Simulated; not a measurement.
# Cl4Se4Hg6, PBE: a self-consistent calculation at fixed positions

Program: an electronic-structure code (development build), plane waves with its own PAW datasets. The cell is a slab in vacuum. It was generated, and needn't be a real material.

## Input

Lengths are in Å, energies in eV and positions fractional. Keys for the starting density, mixing and convergence are left out.

```yaml
crystal:
  lattice:
    - [7.959173, 0.0, 0.0]
    - [-2.620881, 7.510773, 0.0]
    - [0.0, 0.0, 22.56203442]
  atoms:
    - { symbol: Cl, position: [0.202714, 0.863566, 0.46803593] }
    - { symbol: Cl, position: [0.940244, 0.048198, 0.5923053] }
    - { symbol: Cl, position: [0.47275, 0.620837, 0.58356246] }
    - { symbol: Cl, position: [0.634891, 0.353866, 0.45274864] }
    - { symbol: Se, position: [0.464396, 0.135899, 0.62076883] }
    - { symbol: Se, position: [0.945445, 0.550284, 0.59899297] }
    - { symbol: Se, position: [0.707823, 0.867312, 0.43784926] }
    - { symbol: Se, position: [0.120907, 0.330029, 0.45629702] }
    - { symbol: Hg, position: [0.639071, 0.051627, 0.52780427] }
    - { symbol: Hg, position: [0.223719, 0.12412, 0.37520752] }
    - { symbol: Hg, position: [0.272872, 0.265333, 0.54042562] }
    - { symbol: Hg, position: [0.880089, 0.710903, 0.50983498] }
    - { symbol: Hg, position: [0.2287, 0.823409, 0.62479248] }
    - { symbol: Hg, position: [0.383227, 0.613851, 0.43652431] }
kpoints:
  mp_grid: { grid: [3, 3, 1], shift: [0.5, 0.0, 0.0] }
magnetization:
  spin_polarized: false
scf:
  occupations: { method: fermi_dirac }
hamiltonian:
  pseudopotentials: { kind: paw }
  xc: pbe
basis:
  ecutwfc: 420
```

## Result

- Free energy: -109077.8493 eV per cell, -7791.2750 eV per atom (its zero depends on the PAW datasets)
- Energy extrapolated to zero smearing: -109077.7353 eV per cell
- Valence electrons: 212
- k-points at the start of the run: 5
- Spin: not polarised

Electrons near each atom are the smooth valence density's integral over a sphere (radii in Å: Cl 1.28, Se 1.40, Hg 1.40). The spheres may overlap, only waves up to 11 Å⁻¹ are summed, and the values aren't ionic charges.

| Atom | Electrons |
|---|---|
| Cl 1 | 6.16 |
| Cl 2 | 6.12 |
| Cl 3 | 6.10 |
| Cl 4 | 6.11 |
| Se 5 | 14.83 |
| Se 6 | 14.79 |
| Se 7 | 14.84 |
| Se 8 | 14.95 |
| Hg 9 | 18.42 |
| Hg 10 | 18.40 |
| Hg 11 | 18.51 |
| Hg 12 | 18.51 |
| Hg 13 | 18.48 |
| Hg 14 | 18.47 |

Long-wave Fourier components of the smooth valence density, as its integral over the cell times exp(-iG·r), in electrons:

| h k l | d, Å | Re | Im |
|---|---|---|---|
| 0 0 1 | 22.562 | -184 | 15.7 |
| 0 0 2 | 11.281 | 115 | -21.4 |
| 0 0 3 | 7.521 | -38.0 | 13.1 |
| 1 0 0 | 7.515 | -5.56 | -34.0 |
| 0 1 0 | 7.511 | 18.6 | 2.80 |
| 1 0 1 | 7.130 | 2.70 | 23.7 |
| 1 0 -1 | 7.130 | 6.33 | 22.3 |
| 0 1 1 | 7.126 | -19.9 | -1.03 |
| 0 1 -1 | 7.126 | -4.99 | -5.31 |
| 1 -1 0 | 6.487 | 10.4 | -7.67 |
| 1 0 2 | 6.254 | 1.69 | -0.23 |
| 1 0 -2 | 6.254 | -5.43 | 5.56 |
| 0 1 2 | 6.252 | 5.50 | -0.76 |
| 0 1 -2 | 6.252 | -8.51 | 8.23 |

This state isn't known to be the ground state.
